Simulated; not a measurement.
# Mo4Se8Ga, r2SCAN: a self-consistent calculation at fixed positions

Program: an electronic-structure code (development build), plane waves with its own PAW datasets. The cell is a slab in vacuum. It was generated, and needn't be a real material.

## Input

Lengths are in Å, energies in eV and positions fractional. Keys for the starting density, mixing and convergence are left out.

```yaml
crystal:
  lattice:
    - [7.237821, 0.0, 0.0]
    - [3.74069, -6.456518, 0.0]
    - [0.0, 0.0, 21.1812277]
  atoms:
    - { symbol: Mo, position: [0.491075, 0.430295, 0.4077432] }
    - { symbol: Mo, position: [0.373593, 0.917914, 0.40129874] }
    - { symbol: Mo, position: [0.840761, 0.438627, 0.41077928] }
    - { symbol: Mo, position: [0.548229, 0.58263, 0.50653625] }
    - { symbol: Se, position: [0.767148, 0.73059, 0.45151152] }
    - { symbol: Se, position: [0.772896, 0.209731, 0.46717321] }
    - { symbol: Se, position: [0.203813, 0.769335, 0.47079808] }
    - { symbol: Se, position: [0.926158, 0.92153, 0.59534921] }
    - { symbol: Se, position: [0.405256, 0.413617, 0.59870126] }
    - { symbol: Se, position: [0.428609, 0.862687, 0.59679813] }
    - { symbol: Se, position: [0.891858, 0.418683, 0.5893414] }
    - { symbol: Se, position: [0.26086, 0.216294, 0.44363204] }
    - { symbol: Ga, position: [0.252397, 0.19021, 0.57020917] }
kpoints:
  mp_grid: { grid: [3, 3, 1], shift: [0.5, 0.5, 0.0] }
magnetization:
  spin_polarized: false
scf:
  occupations: { method: gaussian, width: 0.0181 }
  lower_state_search: "off"
hamiltonian:
  pseudopotentials: { kind: paw }
  xc: r2scan
efield:
  axis: 3
  dipole_correction: true
basis:
  ecutwfc: 500
```

## Result

- Free energy: -67477.6924 eV per cell, -5190.5917 eV per atom (its zero depends on the PAW datasets)
- Energy extrapolated to zero smearing: -67477.6899 eV per cell
- Valence electrons: 197
- k-points at the start of the run: 5
- Spin: not polarised

Electrons near each atom are the smooth valence density's integral over a sphere (radii in Å: Mo 1.40, Se 1.40, Ga 1.40). The spheres may overlap, only waves up to 11 Å⁻¹ are summed, and the values aren't ionic charges.

| Atom | Electrons |
|---|---|
| Mo 1 | 12.80 |
| Mo 2 | 12.74 |
| Mo 3 | 13.04 |
| Mo 4 | 12.87 |
| Se 5 | 15.41 |
| Se 6 | 15.46 |
| Se 7 | 15.26 |
| Se 8 | 14.55 |
| Se 9 | 14.83 |
| Se 10 | 15.06 |
| Se 11 | 14.92 |
| Se 12 | 15.44 |
| Ga 13 | 12.25 |

Long-wave Fourier components of the smooth valence density, as the integral over the cell of the density times exp(-iG·r), in electrons:

| h k l | d, Å | Re | Im |
|---|---|---|---|
| 0 0 1 | 21.181 | -173 | 2.54 |
| 0 0 2 | 10.591 | 112 | -1.11 |
| 0 0 3 | 7.060 | -36.2 | -6.58 |
| 0 1 0 | 6.457 | -14.0 | -4.60 |
| 1 1 0 | 6.364 | 7.86 | -31.5 |
| 1 0 0 | 6.263 | -19.5 | -5.34 |
| 0 1 1 | 6.176 | 12.3 | 7.82 |
| 0 1 -1 | 6.176 | 12.7 | -0.64 |
| 1 1 1 | 6.095 | -14.8 | 27.4 |
| 1 1 -1 | 6.095 | -0.79 | 27.7 |
| 1 0 1 | 6.006 | 20.7 | 8.89 |
| 1 0 -1 | 6.006 | 11.8 | -1.10 |
| 0 1 2 | 5.513 | -8.92 | -7.47 |
| 0 1 -2 | 5.513 | -8.51 | 6.09 |

This state isn't known to be the ground state.
